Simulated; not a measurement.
# P2Eu2Au2, r2SCAN: a self-consistent calculation at fixed positions

Program: an electronic-structure code (development build), plane waves with its own PAW datasets. The cell matches entry 7209386 of the Crystallography Open Database, at 0.974 times its volume per atom.

## Input

Lengths are in Å, energies in eV and positions fractional. Keys for the starting density, mixing and convergence are left out.

```yaml
crystal:
  lattice:
    - [4.274794, 0.0, 0.0]
    - [-2.137397, 3.702082, 0.0]
    - [0.0, 0.0, 8.184848]
  atoms:
    - { symbol: P, position: [0.3333, 0.6667, 0.25] }
    - { symbol: P, position: [0.6666, 0.3333, 0.75] }
    - { symbol: Eu, position: [0.0, 0.0, 0.0] }
    - { symbol: Eu, position: [0.0, 0.0, 0.5] }
    - { symbol: Au, position: [0.3333, 0.6667, 0.75] }
    - { symbol: Au, position: [0.6666, 0.3333, 0.25] }
kpoints:
  mp_grid: { grid: [5, 5, 3], shift: [0.0, 0.0, 0.5] }
magnetization:
  spin_polarized: false
scf:
  occupations: { method: fermi_dirac }
  lower_state_search: standard
hamiltonian:
  pseudopotentials: { kind: paw }
  xc: r2scan
total_charge: 1
basis:
  ecutwfc: 500
```

## Result

- Free energy: -45411.5892 eV per cell, -7568.5982 eV per atom (its zero depends on the PAW datasets)
- Energy extrapolated to zero smearing: -45411.4659 eV per cell
- Valence electrons: 81
- k-points at the start of the run: 18
- Spin: not polarised

Electrons near each atom are the smooth valence density's integral over a sphere (radii in Å: P 1.39, Eu 1.40, Au 1.40). The spheres may overlap, only waves up to 11 Å⁻¹ are summed, and the values aren't ionic charges.

| Atom | Electrons |
|---|---|
| P 1 | 4.62 |
| P 2 | 4.62 |
| Eu 3 | 14.58 |
| Eu 4 | 14.58 |
| Au 5 | 18.01 |
| Au 6 | 18.01 |

Long-wave Fourier components of the smooth valence density, as its integral over the cell times exp(-iG·r), in electrons:

| h k l | d, Å | Re | Im |
|---|---|---|---|
| 0 0 2 | 4.092 | -10.7 | 0.00 |
| 0 1 0 | 3.702 | 6.26 | 0.00 |
| 1 0 0 | 3.702 | 6.24 | -0.01 |
| 1 -1 0 | 3.702 | 6.24 | -0.01 |
| 0 1 1 | 3.373 | -18.4 | 0.00 |
| 0 1 -1 | 3.373 | 18.4 | 0.00 |
| 1 0 1 | 3.373 | 18.4 | 0.01 |
| 1 0 -1 | 3.373 | -18.4 | -0.01 |
| 1 -1 1 | 3.373 | -18.4 | -0.01 |
| 1 -1 -1 | 3.373 | 18.4 | 0.01 |
| 0 1 2 | 2.745 | 29.8 | 0.00 |
| 0 1 -2 | 2.745 | 29.8 | 0.00 |
| 1 0 2 | 2.745 | 29.8 | 0.00 |
| 1 0 -2 | 2.745 | 29.8 | 0.00 |

This state isn't known to be the ground state.
